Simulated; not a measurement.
# K2Au2S2, a composed functional: a self-consistent calculation at fixed positions

Program: an electronic-structure code (development build), plane waves with its own PAW datasets. The cell is strained, with displaced atoms. It was generated, and needn't be a real material.

## Input

Lengths are in Å, energies in eV and positions fractional. Keys for the starting density, mixing and convergence are left out.

```yaml
crystal:
  lattice:
    - [3.090833, 3.847484, 0.083343]
    - [3.035624, -3.803148, 0.024414]
    - [-0.111449, -0.048945, -6.491565]
  atoms:
    - { symbol: K, position: [0.36473, 0.649231, 0.754974] }
    - { symbol: K, position: [0.636747, 0.424559, 0.245136] }
    - { symbol: Au, position: [0.991056, 0.961556, 0.995331] }
    - { symbol: Au, position: [0.024909, 0.013977, 0.502294] }
    - { symbol: S, position: [0.821221, 0.206956, 0.751306] }
    - { symbol: S, position: [0.216349, 0.808904, 0.258062] }
kpoints:
  mp_grid: { grid: [4, 4, 3], shift: [0.0, 0.0, 0.0] }
magnetization:
  spin_polarized: false
scf:
  occupations: { method: cold, width: 0.2904 }
  lower_state_search: "off"
hamiltonian:
  pseudopotentials: { kind: paw }
  xc:
    exchange: { pbe: { weight: 1.0, kappa: 0.467, mu: 0.2615 } }
    correlation: lda
basis:
  ecutwfc: 420
```

## Result

- Free energy: -31535.8948 eV per cell, -5255.9825 eV per atom (its zero depends on the PAW datasets)
- Energy extrapolated to zero smearing: -31535.8948 eV per cell
- Valence electrons: 68
- k-points at the start of the run: 26
- Spin: not polarised

Electrons near each atom are the smooth valence density's integral over a sphere (radii in Å: K 1.40, Au 1.40, S 1.32). The spheres may overlap, only waves up to 11 Å⁻¹ are summed, and the values aren't ionic charges.

| Atom | Electrons |
|---|---|
| K 1 | 7.88 |
| K 2 | 7.86 |
| Au 3 | 18.13 |
| Au 4 | 18.14 |
| S 5 | 5.65 |
| S 6 | 5.70 |

Long-wave Fourier components of the smooth valence density, as the integral over the cell of the density times exp(-iG·r), in electrons:

| h k l | d, Å | Re | Im |
|---|---|---|---|
| 0 0 1 | 6.488 | 0.24 | 0.75 |
| 1 0 0 | 4.813 | 24.8 | -1.85 |
| 0 1 0 | 4.748 | 23.2 | 4.60 |
| 1 0 -1 | 3.935 | -2.28 | 1.82 |
| 0 1 -1 | 3.864 | 0.01 | 2.41 |
| 1 -1 0 | 3.825 | 21.7 | -3.10 |
| 1 0 1 | 3.800 | 2.11 | 4.57 |
| 0 1 1 | 3.800 | -1.45 | 6.49 |
| 1 -1 -1 | 3.317 | 14.2 | 0.31 |
| 1 -1 1 | 3.274 | -14.2 | -3.03 |
| 0 0 2 | 3.244 | 8.00 | 0.76 |
| 1 1 0 | 3.062 | 37.9 | -2.62 |
| 1 1 -1 | 2.807 | 1.39 | 5.00 |
| 1 0 -2 | 2.737 | 25.5 | -1.34 |

This state isn't known to be the ground state.
